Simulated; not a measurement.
# Nb2Cu4Se8K2, a composed functional: a self-consistent calculation at fixed positions

Program: an electronic-structure code (development build), plane waves with its own PAW datasets. The cell is strained, with displaced atoms. It was generated, and needn't be a real material.

## Input

Lengths are in Å, energies in eV and positions fractional. Keys for the starting density, mixing and convergence are left out.

```yaml
crystal:
  lattice:
    - [-7.452435, 0.078387, -0.110038]
    - [0.08151, 0.025551, 5.488393]
    - [-0.05558, 9.321844, 2.786589]
  atoms:
    - { symbol: Nb, position: [0.747111, 0.397464, 0.210486] }
    - { symbol: Nb, position: [0.255929, 0.609091, 0.766133] }
    - { symbol: Cu, position: [0.00946, 0.519758, 0.995962] }
    - { symbol: Cu, position: [0.493604, 0.435094, 0.016515] }
    - { symbol: Se, position: [0.756762, 0.725791, 0.013505] }
    - { symbol: Se, position: [0.237767, 0.756921, 0.991109] }
    - { symbol: K, position: [0.746563, 0.932593, 0.645462] }
    - { symbol: K, position: [0.253726, 0.570831, 0.358922] }
    - { symbol: Se, position: [0.738167, 0.528437, 0.427206] }
    - { symbol: Se, position: [0.22758, 0.953722, 0.578218] }
    - { symbol: Cu, position: [0.745161, 0.914971, 0.198023] }
    - { symbol: Cu, position: [0.25433, 0.136373, 0.784341] }
    - { symbol: Se, position: [0.011964, 0.134471, 0.220063] }
    - { symbol: Se, position: [0.984005, 0.371378, 0.774014] }
    - { symbol: Se, position: [0.476577, 0.14547, 0.218256] }
    - { symbol: Se, position: [0.493676, 0.363915, 0.78449] }
kpoints:
  mp_grid: { grid: [3, 4, 2], shift: [0.5, 0.5, 0.5] }
magnetization:
  spin_polarized: false
scf:
  occupations: { method: fermi_dirac }
  lower_state_search: "off"
hamiltonian:
  pseudopotentials: { kind: paw }
  xc:
    exchange: { pbe: { weight: 1.0, kappa: 1.295, mu: 0.115 } }
    correlation: pbe
basis:
  ecutwfc: 420
```

## Result

- Free energy: -81637.2087 eV per cell, -5102.3255 eV per atom (its zero depends on the PAW datasets)
- Energy extrapolated to zero smearing: -81637.2083 eV per cell
- Valence electrons: 248
- k-points at the start of the run: 12
- Spin: not polarised

Electrons near each atom are the smooth valence density's integral over a sphere (radii in Å: Nb 1.40, Cu 1.40, Se 1.40, K 1.40). The spheres may overlap, only waves up to 11 Å⁻¹ are summed, and the values aren't ionic charges.

| Atom | Electrons |
|---|---|
| Nb 1 | 11.84 |
| Nb 2 | 11.95 |
| Cu 3 | 19.11 |
| Cu 4 | 18.94 |
| Se 5 | 15.52 |
| Se 6 | 15.34 |
| K 7 | 7.78 |
| K 8 | 7.79 |
| Se 9 | 15.07 |
| Se 10 | 15.28 |
| Cu 11 | 18.81 |
| Cu 12 | 19.02 |
| Se 13 | 15.10 |
| Se 14 | 15.17 |
| Se 15 | 15.33 |
| Se 16 | 15.51 |

Long-wave Fourier components of the smooth valence density, as its integral over the cell times exp(-iG·r), in electrons:

| h k l | d, Å | Re | Im |
|---|---|---|---|
| 0 0 1 | 9.307 | 55.1 | -0.41 |
| 1 0 0 | 7.449 | 0.81 | -4.06 |
| 1 0 1 | 5.876 | 53.9 | 4.46 |
| 1 0 -1 | 5.757 | -54.2 | -2.59 |
| 0 1 1 | 5.276 | -22.6 | -10.3 |
| 0 1 0 | 5.249 | -25.7 | -10.6 |
| 0 0 2 | 4.654 | -23.9 | -10.2 |
| 1 -1 0 | 4.362 | 11.2 | -25.1 |
| 1 -1 -1 | 4.352 | -6.52 | 6.46 |
| 1 1 1 | 4.260 | 0.22 | 22.2 |
| 1 1 0 | 4.223 | -8.24 | -2.48 |
| 0 1 2 | 4.130 | -33.8 | 19.7 |
| 0 1 -1 | 4.090 | -34.6 | 18.5 |
| 1 0 2 | 3.985 | 19.0 | 4.03 |

This state isn't known to be the ground state.
